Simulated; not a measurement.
# F16Zn4Sr4, r2SCAN: a self-consistent calculation at fixed positions

Program: an electronic-structure code (development build), plane waves with its own PAW datasets. The cell is strained, with displaced atoms. It was generated, and needn't be a real material.

## Input

Lengths are in Å, energies in eV and positions fractional. Keys for the starting density, mixing and convergence are left out.

```yaml
crystal:
  lattice:
    - [-2.795286, 8.110289, 5.678987]
    - [5.368149, -0.044107, -0.04211]
    - [2.707072, 2.709541, -5.728783]
  atoms:
    - { symbol: F, position: [0.093792, 0.30426, 0.965651] }
    - { symbol: F, position: [0.609504, 0.273166, 0.446534] }
    - { symbol: F, position: [0.052506, 0.18074, 0.352388] }
    - { symbol: F, position: [0.541236, 0.17956, 0.871295] }
    - { symbol: F, position: [0.454308, 0.856352, 0.283406] }
    - { symbol: F, position: [0.964195, 0.847426, 0.790486] }
    - { symbol: F, position: [0.300153, 0.43799, 0.622013] }
    - { symbol: F, position: [0.791759, 0.426735, 0.139061] }
    - { symbol: F, position: [0.271092, 0.931192, 0.944247] }
    - { symbol: F, position: [0.766498, 0.935437, 0.432084] }
    - { symbol: F, position: [0.357856, 0.076983, 0.513704] }
    - { symbol: F, position: [0.83843, 0.078714, 0.975108] }
    - { symbol: F, position: [0.420548, 0.405175, 0.094289] }
    - { symbol: F, position: [0.900361, 0.3721, 0.582112] }
    - { symbol: F, position: [0.071575, 0.783261, 0.240296] }
    - { symbol: F, position: [0.579372, 0.794231, 0.750575] }
    - { symbol: Zn, position: [0.995804, 0.027822, 0.997083] }
    - { symbol: Zn, position: [0.496018, 0.030902, 0.477914] }
    - { symbol: Zn, position: [0.363972, 0.278725, 0.840811] }
    - { symbol: Zn, position: [0.876247, 0.239714, 0.362545] }
    - { symbol: Sr, position: [0.256317, 0.534822, 0.257761] }
    - { symbol: Sr, position: [0.749743, 0.477978, 0.768316] }
    - { symbol: Sr, position: [0.118672, 0.751109, 0.612713] }
    - { symbol: Sr, position: [0.596526, 0.763057, 0.102473] }
kpoints:
  mp_grid: { grid: [2, 4, 3], shift: [0.5, 0.5, 0.0] }
magnetization:
  spin_polarized: false
scf:
  occupations: { method: fermi_dirac }
  lower_state_search: "off"
hamiltonian:
  pseudopotentials: { kind: paw }
  xc: r2scan
basis:
  ecutwfc: 500
```

## Result

- Free energy: -40502.0684 eV per cell, -1687.5862 eV per atom (its zero depends on the PAW datasets)
- Energy extrapolated to zero smearing: -40502.0684 eV per cell
- Valence electrons: 200
- k-points at the start of the run: 12
- Spin: not polarised

Electrons near each atom are the smooth valence density's integral over a sphere (radii in Å: F 0.96, Zn 1.40, Sr 1.40). The spheres may overlap, only waves up to 11 Å⁻¹ are summed, and the values aren't ionic charges.

| Atom | Electrons |
|---|---|
| F 1 | 7.00 |
| F 2 | 7.05 |
| F 3 | 6.77 |
| F 4 | 6.79 |
| F 5 | 6.82 |
| F 6 | 6.76 |
| F 7 | 7.03 |
| F 8 | 6.88 |
| F 9 | 6.81 |
| F 10 | 6.85 |
| F 11 | 6.91 |
| F 12 | 6.87 |
| F 13 | 6.77 |
| F 14 | 6.77 |
| F 15 | 6.79 |
| F 16 | 6.77 |
| Zn 17 | 14.43 |
| Zn 18 | 15.13 |
| Zn 19 | 13.71 |
| Zn 20 | 13.50 |
| Sr 21 | 8.11 |
| Sr 22 | 8.06 |
| Sr 23 | 7.99 |
| Sr 24 | 8.12 |

Long-wave Fourier components of the smooth valence density, as the integral over the cell of the density times exp(-iG·r), in electrons:

| h k l | d, Å | Re | Im |
|---|---|---|---|
| 1 0 0 | 9.736 | -1.67 | -0.06 |
| 0 0 1 | 6.243 | 0.70 | -1.24 |
| 1 0 -1 | 5.695 | 4.68 | 2.18 |
| 1 0 1 | 4.904 | 11.0 | -9.29 |
| 1 -1 -1 | 4.885 | 11.3 | -12.3 |
| 2 0 0 | 4.868 | 19.3 | 18.3 |
| 0 1 0 | 4.826 | 20.6 | -25.0 |
| 1 -1 0 | 4.724 | -4.51 | 3.89 |
| 0 1 1 | 4.692 | -0.26 | 1.20 |
| 2 0 -1 | 4.184 | 4.32 | 0.98 |
| 2 -1 -1 | 4.100 | -2.81 | 3.36 |
| 1 1 0 | 4.010 | 4.91 | 1.76 |
| 2 -1 0 | 3.842 | 1.27 | -2.40 |
| 1 1 1 | 3.779 | 1.92 | -16.9 |

This state isn't known to be the ground state.
